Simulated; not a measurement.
# Ce2Os4, PBEsol: a self-consistent calculation at fixed positions

Program: an electronic-structure code (development build), plane waves with its own PAW datasets. The cell is strained, with displaced atoms. It was generated, and needn't be a real material.

## Input

Lengths are in Å, energies in eV and positions fractional. Keys for the starting density, mixing and convergence are left out.

```yaml
crystal:
  lattice:
    - [0.019656, 3.78241, 3.83628]
    - [3.793715, 0.023088, 3.832848]
    - [3.795173, 3.780436, 0.02163]
  atoms:
    - { symbol: Ce, position: [0.005485, 0.003328, 0.999373] }
    - { symbol: Ce, position: [0.253699, 0.254862, 0.243645] }
    - { symbol: Os, position: [0.630253, 0.622806, 0.632207] }
    - { symbol: Os, position: [0.124154, 0.613269, 0.630935] }
    - { symbol: Os, position: [0.612694, 0.622461, 0.144181] }
    - { symbol: Os, position: [0.6315, 0.119291, 0.627696] }
kpoints:
  mp_grid: { grid: [4, 4, 4], shift: [0.0, 0.0, 0.0] }
magnetization:
  spin_polarized: false
scf:
  occupations: { method: fermi_dirac }
hamiltonian:
  pseudopotentials: { kind: paw }
  xc: pbesol
basis:
  ecutwfc: 420
```

## Result

- Free energy: -57974.9467 eV per cell, -9662.4911 eV per atom (its zero depends on the PAW datasets)
- Energy extrapolated to zero smearing: -57974.8180 eV per cell
- Valence electrons: 88
- k-points at the start of the run: 36
- Spin: not polarised

Electrons near each atom are the smooth valence density's integral over a sphere (radii in Å: Ce 1.40, Os 1.40). The spheres may overlap, only waves up to 11 Å⁻¹ are summed, and the values aren't ionic charges.

| Atom | Electrons |
|---|---|
| Ce 1 | 9.51 |
| Ce 2 | 9.51 |
| Os 3 | 15.01 |
| Os 4 | 15.02 |
| Os 5 | 15.02 |
| Os 6 | 15.01 |

Long-wave Fourier components of the smooth valence density, as the integral over the cell of the density times exp(-iG·r), in electrons:

| h k l | d, Å | Re | Im |
|---|---|---|---|
| 1 1 1 | 4.404 | -9.11 | -10.6 |
| 1 0 0 | 4.374 | -9.80 | 9.40 |
| 0 0 1 | 4.371 | -9.60 | 9.59 |
| 0 1 0 | 4.368 | -10.5 | 8.92 |
| 0 1 1 | 3.784 | 1.01 | -0.23 |
| 1 0 1 | 3.770 | -0.68 | -0.27 |
| 1 2 1 | 2.696 | 7.19 | 0.70 |
| 2 1 1 | 2.693 | 7.24 | -0.14 |
| 1 0 -1 | 2.683 | 7.33 | -2.42 |
| 1 1 2 | 2.678 | 7.27 | 1.74 |
| 0 1 -1 | 2.676 | 7.14 | -0.54 |
| 1 -1 0 | 2.663 | 7.07 | 1.25 |
| 2 2 1 | 2.309 | 11.2 | -12.2 |
| 2 1 0 | 2.301 | 10.6 | 12.4 |

This state isn't known to be the ground state. Spin polarisation was switched off, and a magnetic state may lie much lower.
